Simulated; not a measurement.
# NiV2Se4, r2SCAN: a self-consistent calculation at fixed positions

Program: an electronic-structure code (development build), plane waves with its own PAW datasets. The cell is strained, with displaced atoms. It was generated, and needn't be a real material.

## Input

Lengths are in Å, energies in eV and positions fractional. Keys for the starting density, mixing and convergence are left out.

```yaml
crystal:
  lattice:
    - [0.041235, 3.509608, -0.014081]
    - [6.696066, -1.677188, -0.145781]
    - [3.004599, 0.055684, -5.68195]
  atoms:
    - { symbol: Ni, position: [0.9871, 0.00424, 0.004951] }
    - { symbol: V, position: [0.733305, 0.483397, 0.308369] }
    - { symbol: V, position: [0.256131, 0.521805, 0.696657] }
    - { symbol: Se, position: [0.63765, 0.273905, 0.02525] }
    - { symbol: Se, position: [0.381306, 0.731414, 0.974674] }
    - { symbol: Se, position: [0.105131, 0.220198, 0.550579] }
    - { symbol: Se, position: [0.902469, 0.786572, 0.446048] }
kpoints:
  mp_grid: { grid: [5, 3, 3], shift: [0.5, 0.0, 0.5] }
magnetization:
  spin_polarized: false
scf:
  occupations: { method: cold, width: 0.028 }
  lower_state_search: "off"
hamiltonian:
  pseudopotentials: { kind: paw }
  xc: r2scan
basis:
  ecutwfc: 500
```

## Result

- Free energy: -33596.1201 eV per cell, -4799.4457 eV per atom (its zero depends on the PAW datasets)
- Energy extrapolated to zero smearing: -33596.1202 eV per cell
- Valence electrons: 108
- k-points at the start of the run: 23
- Spin: not polarised

Electrons near each atom are the smooth valence density's integral over a sphere (radii in Å: Ni 1.38, V 1.40, Se 1.40). The spheres may overlap, only waves up to 11 Å⁻¹ are summed, and the values aren't ionic charges.

| Atom | Electrons |
|---|---|
| Ni 1 | 17.49 |
| V 2 | 12.12 |
| V 3 | 12.11 |
| Se 4 | 15.09 |
| Se 5 | 15.07 |
| Se 6 | 15.19 |
| Se 7 | 15.18 |

Long-wave Fourier components of the smooth valence density, as its integral over the cell times exp(-iG·r), in electrons:

| h k l | d, Å | Re | Im |
|---|---|---|---|
| 0 1 0 | 5.866 | -3.77 | -0.14 |
| 0 1 1 | 5.660 | 16.8 | -1.01 |
| 0 0 1 | 5.612 | 9.86 | -0.67 |
| 1 0 0 | 3.377 | 15.6 | 1.64 |
| 0 2 1 | 3.356 | 14.2 | -1.15 |
| 1 -1 0 | 3.346 | 16.2 | 2.08 |
| 0 1 -1 | 3.325 | 11.1 | 0.43 |
| 0 1 2 | 3.213 | 8.68 | -1.78 |
| 1 0 1 | 3.103 | 4.79 | 1.91 |
| 1 -1 -1 | 3.057 | 7.88 | 3.58 |
| 0 2 0 | 2.933 | -11.0 | 0.29 |
| 0 2 2 | 2.830 | -38.7 | 0.38 |
| 0 0 2 | 2.806 | 37.4 | -0.08 |
| 1 1 1 | 2.765 | 30.1 | -1.61 |

This state isn't known to be the ground state.
